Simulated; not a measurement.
# Pr2, r2SCAN: a self-consistent calculation at fixed positions

Program: an electronic-structure code (development build), plane waves with its own PAW datasets. The system is an isolated atom, molecule or cluster in a periodic box.

## Input

Lengths are in Å, energies in eV and positions fractional. Keys for the starting density, mixing and convergence are left out.

```yaml
crystal:
  lattice:
    - [14.475283, 0.0, 0.0]
    - [0.0, 9.950193, 0.0]
    - [0.0, 0.0, 13.239705]
  atoms:
    - { symbol: Pr, position: [0.63169, 0.128996, 0.512883] }
    - { symbol: Pr, position: [0.886714, 0.96234, 0.754662] }
kpoints:
  mp_grid: { grid: [1, 1, 1], shift: [0.0, 0.0, 0.0] }
magnetization:
  spin_polarized: false
scf:
  occupations: { method: fermi_dirac }
hamiltonian:
  pseudopotentials: { kind: paw }
  xc: r2scan
basis:
  ecutwfc: 500
```

## Result

- Free energy: -13886.2769 eV per cell, -6943.1385 eV per atom (its zero depends on the PAW datasets)
- Energy extrapolated to zero smearing: -13885.7676 eV per cell
- Valence electrons: 26
- k-points at the start of the run: 1
- Spin: not polarised

Electrons near each atom are the smooth valence density's integral over a sphere (radii in Å: Pr 1.40). The spheres may overlap, only waves up to 11 Å⁻¹ are summed, and the values aren't ionic charges.

| Atom | Electrons |
|---|---|
| Pr 1 | 10.31 |
| Pr 2 | 10.31 |

Long-wave Fourier components of the smooth valence density, as its integral over the cell times exp(-iG·r), in electrons:

| h k l | d, Å | Re | Im |
|---|---|---|---|
| 1 0 0 | 14.475 | 0.99 | 17.2 |
| 0 0 1 | 13.240 | -11.8 | 13.2 |
| 0 1 0 | 9.950 | 19.4 | -5.71 |
| 1 0 1 | 9.770 | -0.24 | -0.19 |
| 1 0 -1 | 9.770 | 16.4 | -16.5 |
| 1 1 0 | 8.200 | 7.23 | 20.1 |
| 1 -1 0 | 8.200 | -1.25 | 5.36 |
| 0 1 1 | 7.954 | -9.20 | 19.4 |
| 0 1 -1 | 7.954 | -5.40 | -3.33 |
| 2 0 0 | 7.238 | 0.58 | -0.07 |
| 1 1 1 | 6.971 | -10.0 | -4.06 |
| 1 1 -1 | 6.971 | 8.92 | -16.5 |
| 1 -1 1 | 6.971 | 5.87 | 8.38 |
| 1 -1 -1 | 6.971 | 15.7 | -8.58 |

This state isn't known to be the ground state.
